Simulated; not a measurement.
# NaBeH3, PBE: a self-consistent calculation at fixed positions

Program: an electronic-structure code (development build), plane waves with its own PAW datasets. The cell matches entry 4343940 of the Crystallography Open Database, at 1.018 times its volume per atom.

## Input

Lengths are in Å, energies in eV and positions fractional. Keys for the starting density, mixing and convergence are left out.

```yaml
crystal:
  lattice:
    - [3.285401, 0.0, 0.0]
    - [0.0, 3.285401, 0.0]
    - [0.0, 0.0, 3.285401]
  atoms:
    - { symbol: Na, position: [0.5, 0.5, 0.5] }
    - { symbol: Be, position: [0.0, 0.0, 0.0] }
    - { symbol: H, position: [0.0, 0.0, 0.5] }
    - { symbol: H, position: [0.5, 0.0, 0.0] }
    - { symbol: H, position: [0.0, 0.5, 0.0] }
kpoints:
  mp_grid: { grid: [6, 6, 6], shift: [0.0, 0.0, 0.0] }
magnetization:
  spin_polarized: false
scf:
  occupations: { method: fermi_dirac }
  lower_state_search: "off"
hamiltonian:
  pseudopotentials: { kind: paw }
  xc: pbe
basis:
  ecutwfc: 420
```

## Result

- Free energy: -1627.0311 eV per cell, -325.4062 eV per atom (its zero depends on the PAW datasets)
- Energy extrapolated to zero smearing: -1627.0310 eV per cell
- Valence electrons: 14
- k-points at the start of the run: 20
- Spin: not polarised

Electrons near each atom are the smooth valence density's integral over a sphere (radii in Å: Na 1.40, Be 1.31, H 0.66). The spheres may overlap, only waves up to 11 Å⁻¹ are summed, and the values aren't ionic charges.

| Atom | Electrons |
|---|---|
| Na 1 | 8.46 |
| Be 2 | 2.19 |
| H 3 | 0.71 |
| H 4 | 0.71 |
| H 5 | 0.71 |

Long-wave Fourier components of the smooth valence density, as its integral over the cell times exp(-iG·r), in electrons:

| h k l | d, Å | Re | Im |
|---|---|---|---|
| 0 0 1 | 3.285 | -5.44 | 0.00 |
| 0 1 0 | 3.285 | -5.44 | 0.00 |
| 1 0 0 | 3.285 | -5.44 | 0.00 |
| 0 1 1 | 2.323 | 5.45 | 0.00 |
| 0 1 -1 | 2.323 | 5.45 | 0.00 |
| 1 0 1 | 2.323 | 5.45 | 0.00 |
| 1 0 -1 | 2.323 | 5.45 | 0.00 |
| 1 1 0 | 2.323 | 5.45 | 0.00 |
| 1 -1 0 | 2.323 | 5.45 | 0.00 |
| 1 1 1 | 1.897 | -6.47 | 0.00 |
| 1 1 -1 | 1.897 | -6.47 | 0.00 |
| 1 -1 1 | 1.897 | -6.47 | 0.00 |
| 1 -1 -1 | 1.897 | -6.47 | 0.00 |
| 0 0 2 | 1.643 | 5.45 | 0.00 |

This state isn't known to be the ground state.
